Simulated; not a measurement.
# AlF10Mn2, r2SCAN: a self-consistent calculation at fixed positions

Program: an electronic-structure code (development build), plane waves with its own PAW datasets. The cell is a crystal's, with a point defect. It was generated, and needn't be a real material.

## Input

Lengths are in Å, energies in eV and positions fractional. Keys for the starting density, mixing and convergence are left out.

```yaml
crystal:
  lattice:
    - [-9.562291, 0.031659, -0.059404]
    - [0.022292, 0.003267, 3.564739]
    - [-0.005198, 4.836983, 1.786864]
  atoms:
    - { symbol: Al, position: [0.750256, 0.817593, 0.405854] }
    - { symbol: F, position: [0.886702, 0.728948, 0.658472] }
    - { symbol: F, position: [0.113796, 0.376148, 0.347346] }
    - { symbol: F, position: [0.609898, 0.727907, 0.652716] }
    - { symbol: F, position: [0.387182, 0.369544, 0.347954] }
    - { symbol: F, position: [0.74982, 0.286915, 0.395386] }
    - { symbol: F, position: [0.24842, 0.678507, 0.609215] }
    - { symbol: F, position: [0.889813, 0.931098, 0.128263] }
    - { symbol: F, position: [0.109856, 0.054525, 0.874795] }
    - { symbol: F, position: [0.613596, 0.948379, 0.121768] }
    - { symbol: F, position: [0.388979, 0.062779, 0.873738] }
    - { symbol: Mn, position: [0.002254, 0.501814, 0.998947], spin: 4.5 }
    - { symbol: Mn, position: [0.499278, 0.493062, 0.990967], spin: 4.5 }
kpoints:
  mp_grid: { grid: [2, 5, 4], shift: [0.0, 0.0, 0.5] }
magnetization:
  spin_polarized: true
scf:
  occupations: { method: gaussian, width: 0.0721 }
hamiltonian:
  pseudopotentials: { kind: paw }
  xc: r2scan
total_charge: -2
basis:
  ecutwfc: 500
```

## Result

- Free energy: -16442.3052 eV per cell, -1264.7927 eV per atom (its zero depends on the PAW datasets)
- Energy extrapolated to zero smearing: -16442.3047 eV per cell
- Valence electrons: 105
- k-points at the start of the run: 20
- Spin: collinear
- Total spin moment of the cell: about 9.0 μB

Electrons near each atom are the smooth valence density's integral over a sphere (radii in Å: Al 1.40, F 0.96, Mn 1.40). The spheres may overlap, only waves up to 11 Å⁻¹ are summed, and the values aren't ionic charges. The spin moments are the program's own, from other spheres that don't overlap.

| Atom | Electrons | Spin moment, μB |
|---|---|---|
| Al 1 | 4.73 | 0.00 |
| F 2 | 6.84 | 0.03 |
| F 3 | 6.69 | 0.01 |
| F 4 | 6.85 | 0.03 |
| F 5 | 6.69 | 0.01 |
| F 6 | 6.90 | 0.01 |
| F 7 | 6.44 | -0.66 |
| F 8 | 6.82 | 0.04 |
| F 9 | 6.74 | 0.07 |
| F 10 | 6.82 | 0.04 |
| F 11 | 6.73 | 0.07 |
| Mn 12 | 14.26 | 4.01 |
| Mn 13 | 14.28 | 3.96 |

Long-wave Fourier components of the smooth valence density, as its integral over the cell times exp(-iG·r), in electrons:

| h k l | d, Å | Re | Im |
|---|---|---|---|
| 1 0 0 | 9.562 | 0.06 | 1.64 |
| 0 0 1 | 4.835 | 17.4 | 0.28 |
| 2 0 0 | 4.781 | 19.5 | -0.36 |
| 1 0 1 | 4.327 | 6.43 | -1.66 |
| 1 0 -1 | 4.303 | -6.10 | -0.22 |
| 2 0 1 | 3.411 | 32.2 | 1.10 |
| 2 0 -1 | 3.388 | 32.1 | -1.49 |
| 0 1 1 | 3.347 | -14.9 | 2.02 |
| 0 1 0 | 3.342 | -13.3 | 2.90 |
| 3 0 0 | 3.187 | -0.14 | -1.40 |
| 1 -1 0 | 3.169 | 7.71 | 4.33 |
| 1 -1 -1 | 3.168 | -7.75 | -6.49 |
| 1 1 1 | 3.150 | 8.05 | -3.12 |
| 1 1 0 | 3.142 | -7.85 | 7.06 |

This state isn't known to be the ground state.
